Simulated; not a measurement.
# O4I2Re2Ba2, r2SCAN: a self-consistent calculation at fixed positions

Program: an electronic-structure code (development build), plane waves with its own PAW datasets. The cell is a known structure type with other elements put in, then strained and with its atoms displaced. It was generated, and needn't be a real material.

## Input

Lengths are in Å, energies in eV and positions fractional. Keys for the starting density, mixing and convergence are left out.

```yaml
crystal:
  lattice:
    - [5.771348, -0.020173, 0.057425]
    - [2.909055, -6.722158, 0.067654]
    - [-0.05526, 0.032332, -5.447918]
  atoms:
    - { symbol: O, position: [0.239255, 0.996206, 0.996184] }
    - { symbol: O, position: [0.752895, 0.986874, 0.501067] }
    - { symbol: O, position: [0.762322, 0.999086, 0.003664] }
    - { symbol: O, position: [0.259091, 0.993763, 0.486649] }
    - { symbol: I, position: [0.722836, 0.52195, 0.739588] }
    - { symbol: I, position: [0.231378, 0.51049, 0.258637] }
    - { symbol: Re, position: [0.068744, 0.869124, 0.742522] }
    - { symbol: Re, position: [0.941906, 0.131331, 0.228902] }
    - { symbol: Ba, position: [0.386163, 0.201264, 0.756566] }
    - { symbol: Ba, position: [0.614933, 0.788284, 0.245721] }
kpoints:
  mp_grid: { grid: [4, 3, 4], shift: [0.0, 0.0, 0.5] }
magnetization:
  spin_polarized: false
scf:
  occupations: { method: methfessel_paxton, width: 0.1336 }
  lower_state_search: "off"
hamiltonian:
  pseudopotentials: { kind: paw }
  xc: r2scan
basis:
  ecutwfc: 500
```

## Result

- Free energy: -51019.8625 eV per cell, -5101.9862 eV per atom (its zero depends on the PAW datasets)
- Energy extrapolated to zero smearing: -51019.8634 eV per cell
- Valence electrons: 108
- k-points at the start of the run: 24
- Spin: not polarised

Electrons near each atom are the smooth valence density's integral over a sphere (radii in Å: O 0.95, I 1.40, Re 1.40, Ba 1.40). The spheres may overlap, only waves up to 11 Å⁻¹ are summed, and the values aren't ionic charges.

| Atom | Electrons |
|---|---|
| O 1 | 5.73 |
| O 2 | 5.66 |
| O 3 | 5.70 |
| O 4 | 5.67 |
| I 5 | 15.17 |
| I 6 | 15.16 |
| Re 7 | 13.31 |
| Re 8 | 13.36 |
| Ba 9 | 7.52 |
| Ba 10 | 7.58 |

Long-wave Fourier components of the smooth valence density, as its integral over the cell times exp(-iG·r), in electrons:

| h k l | d, Å | Re | Im |
|---|---|---|---|
| 0 1 0 | 6.712 | 14.6 | 4.08 |
| 0 0 1 | 5.447 | -0.23 | -0.37 |
| 1 1 0 | 5.314 | 10.7 | -1.13 |
| 1 0 0 | 5.288 | 11.7 | -0.76 |
| 0 1 -1 | 4.254 | 7.87 | -2.28 |
| 0 1 1 | 4.205 | -3.47 | -1.99 |
| 1 1 -1 | 3.848 | -8.50 | -1.86 |
| 1 0 -1 | 3.821 | 11.3 | 4.13 |
| 1 0 1 | 3.768 | -8.23 | -3.14 |
| 1 1 1 | 3.761 | 11.9 | 0.61 |
| 1 2 0 | 3.548 | 10.0 | -0.18 |
| 1 -1 0 | 3.524 | 12.4 | 0.00 |
| 0 2 0 | 3.356 | 32.5 | -3.52 |
| 1 2 -1 | 3.002 | 43.8 | -2.73 |

This state isn't known to be the ground state.
